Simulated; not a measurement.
# Ho2Ir4, PBE: a self-consistent calculation at fixed positions

Program: an electronic-structure code (development build), plane waves with its own PAW datasets. The cell matches entry 1523599 of the Crystallography Open Database, at 0.987 times its volume per atom.

## Input

Lengths are in Å, energies in eV and positions fractional. Keys for the starting density, mixing and convergence are left out.

```yaml
crystal:
  lattice:
    - [0.0, 3.735585, 3.735585]
    - [3.735585, 0.0, 3.735585]
    - [3.735585, 3.735585, 0.0]
  atoms:
    - { symbol: Ho, position: [0.0, 0.0, 0.0] }
    - { symbol: Ho, position: [0.25, 0.25, 0.25] }
    - { symbol: Ir, position: [0.625, 0.625, 0.625] }
    - { symbol: Ir, position: [0.125, 0.625, 0.625] }
    - { symbol: Ir, position: [0.625, 0.625, 0.125] }
    - { symbol: Ir, position: [0.625, 0.125, 0.625] }
kpoints:
  mp_grid: { grid: [4, 4, 4], shift: [0.0, 0.0, 0.0] }
magnetization:
  spin_polarized: false
scf:
  occupations: { method: fermi_dirac }
  lower_state_search: "off"
hamiltonian:
  pseudopotentials: { kind: paw }
  xc: pbe
basis:
  ecutwfc: 420
```

## Result

- Free energy: -70379.3260 eV per cell, -11729.8877 eV per atom (its zero depends on the PAW datasets)
- Energy extrapolated to zero smearing: -70378.6389 eV per cell
- Valence electrons: 110
- k-points at the start of the run: 8
- Spin: not polarised

Electrons near each atom are the smooth valence density's integral over a sphere (radii in Å: Ho 1.40, Ir 1.40). The spheres may overlap, only waves up to 11 Å⁻¹ are summed, and the values aren't ionic charges.

| Atom | Electrons |
|---|---|
| Ho 1 | 19.09 |
| Ho 2 | 19.09 |
| Ir 3 | 16.21 |
| Ir 4 | 16.21 |
| Ir 5 | 16.21 |
| Ir 6 | 16.21 |

Long-wave Fourier components of the smooth valence density, as its integral over the cell times exp(-iG·r), in electrons:

| h k l | d, Å | Re | Im |
|---|---|---|---|
| 0 1 0 | 4.314 | -1.78 | 1.78 |
| 1 0 0 | 4.314 | -1.78 | 1.78 |
| 0 0 1 | 4.314 | -1.78 | 1.78 |
| 1 1 1 | 4.314 | -1.78 | -1.78 |
| 1 -1 0 | 2.642 | 24.5 | 0.00 |
| 0 1 -1 | 2.642 | 24.5 | 0.00 |
| 1 0 -1 | 2.642 | 24.5 | 0.00 |
| 1 2 1 | 2.642 | 24.5 | 0.00 |
| 2 1 1 | 2.642 | 24.5 | 0.00 |
| 1 1 2 | 2.642 | 24.5 | 0.00 |
| 0 2 1 | 2.253 | 20.5 | 20.5 |
| 1 2 0 | 2.253 | 20.5 | 20.5 |
| 1 -1 1 | 2.253 | 20.5 | -20.5 |
| 1 -1 -1 | 2.253 | 20.5 | 20.5 |

This state isn't known to be the ground state.
